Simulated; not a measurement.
# Mg8Pt4Si4, PBE: a self-consistent calculation at fixed positions

Program: an electronic-structure code (development build), plane waves with its own PAW datasets. The cell is disordered. It was generated, and needn't be a real material.

## Input

Lengths are in Å, energies in eV and positions fractional. Keys for the starting density, mixing and convergence are left out.

```yaml
crystal:
  lattice:
    - [5.633931, 0.570527, 0.067296]
    - [-0.086206, 8.098243, -1.525069]
    - [-0.13815, -1.422527, 6.848029]
  atoms:
    - { symbol: Mg, position: [0.305449, 0.031571, 0.74342] }
    - { symbol: Mg, position: [0.093874, 0.13252, 0.158768] }
    - { symbol: Mg, position: [0.885324, 0.472431, 0.692135] }
    - { symbol: Mg, position: [0.424661, 0.747244, 0.372782] }
    - { symbol: Mg, position: [0.643359, 0.247834, 0.355141] }
    - { symbol: Mg, position: [0.483969, 0.595362, 0.942839] }
    - { symbol: Mg, position: [0.095124, 0.793368, 0.866324] }
    - { symbol: Mg, position: [0.902918, 0.689306, 0.469712] }
    - { symbol: Pt, position: [0.31239, 0.516566, 0.548643] }
    - { symbol: Pt, position: [0.232807, 0.434569, 0.13878] }
    - { symbol: Pt, position: [0.792086, 0.023362, 0.757766] }
    - { symbol: Pt, position: [0.770394, 0.354396, 0.049501] }
    - { symbol: Si, position: [0.910377, 0.649361, 0.085786] }
    - { symbol: Si, position: [0.008155, 0.138473, 0.522358] }
    - { symbol: Si, position: [0.50635, 0.928183, 0.02129] }
    - { symbol: Si, position: [0.745443, 0.92782, 0.313501] }
kpoints:
  mp_grid: { grid: [3, 3, 3], shift: [0.5, 0.0, 0.0] }
magnetization:
  spin_polarized: false
scf:
  occupations: { method: fermi_dirac }
  lower_state_search: "off"
hamiltonian:
  pseudopotentials: { kind: paw }
  xc: pbe
basis:
  ecutwfc: 420
```

## Result

- Free energy: -68026.5766 eV per cell, -4251.6610 eV per atom (its zero depends on the PAW datasets)
- Energy extrapolated to zero smearing: -68026.4695 eV per cell
- Valence electrons: 168
- k-points at the start of the run: 14
- Spin: not polarised

Electrons near each atom are the smooth valence density's integral over a sphere (radii in Å: Mg 1.40, Pt 1.40, Si 1.40). The spheres may overlap, only waves up to 11 Å⁻¹ are summed, and the values aren't ionic charges.

| Atom | Electrons |
|---|---|
| Mg 1 | 9.03 |
| Mg 2 | 9.09 |
| Mg 3 | 9.12 |
| Mg 4 | 9.03 |
| Mg 5 | 9.10 |
| Mg 6 | 9.22 |
| Mg 7 | 9.24 |
| Mg 8 | 9.13 |
| Pt 9 | 16.96 |
| Pt 10 | 16.95 |
| Pt 11 | 16.93 |
| Pt 12 | 16.93 |
| Si 13 | 3.60 |
| Si 14 | 3.42 |
| Si 15 | 3.29 |
| Si 16 | 3.56 |

Long-wave Fourier components of the smooth valence density, as the integral over the cell of the density times exp(-iG·r), in electrons:

| h k l | d, Å | Re | Im |
|---|---|---|---|
| 0 1 0 | 7.595 | -21.8 | -4.97 |
| 0 0 1 | 6.468 | 7.66 | 3.83 |
| 0 1 -1 | 6.229 | 13.1 | -32.7 |
| 1 0 0 | 5.642 | 7.42 | -0.43 |
| 1 1 0 | 4.717 | 20.6 | 10.6 |
| 1 -1 0 | 4.362 | -6.80 | 17.8 |
| 1 1 -1 | 4.318 | 12.6 | -19.4 |
| 1 0 1 | 4.262 | -2.22 | 11.1 |
| 1 0 -1 | 4.242 | 12.7 | -3.64 |
| 0 1 1 | 4.199 | -12.7 | 3.33 |
| 1 -1 1 | 4.058 | 7.61 | -8.36 |
| 0 2 -1 | 4.006 | -7.17 | -14.9 |
| 0 2 0 | 3.797 | 20.8 | -2.27 |
| 0 1 -2 | 3.492 | -8.69 | -10.8 |

This state isn't known to be the ground state.
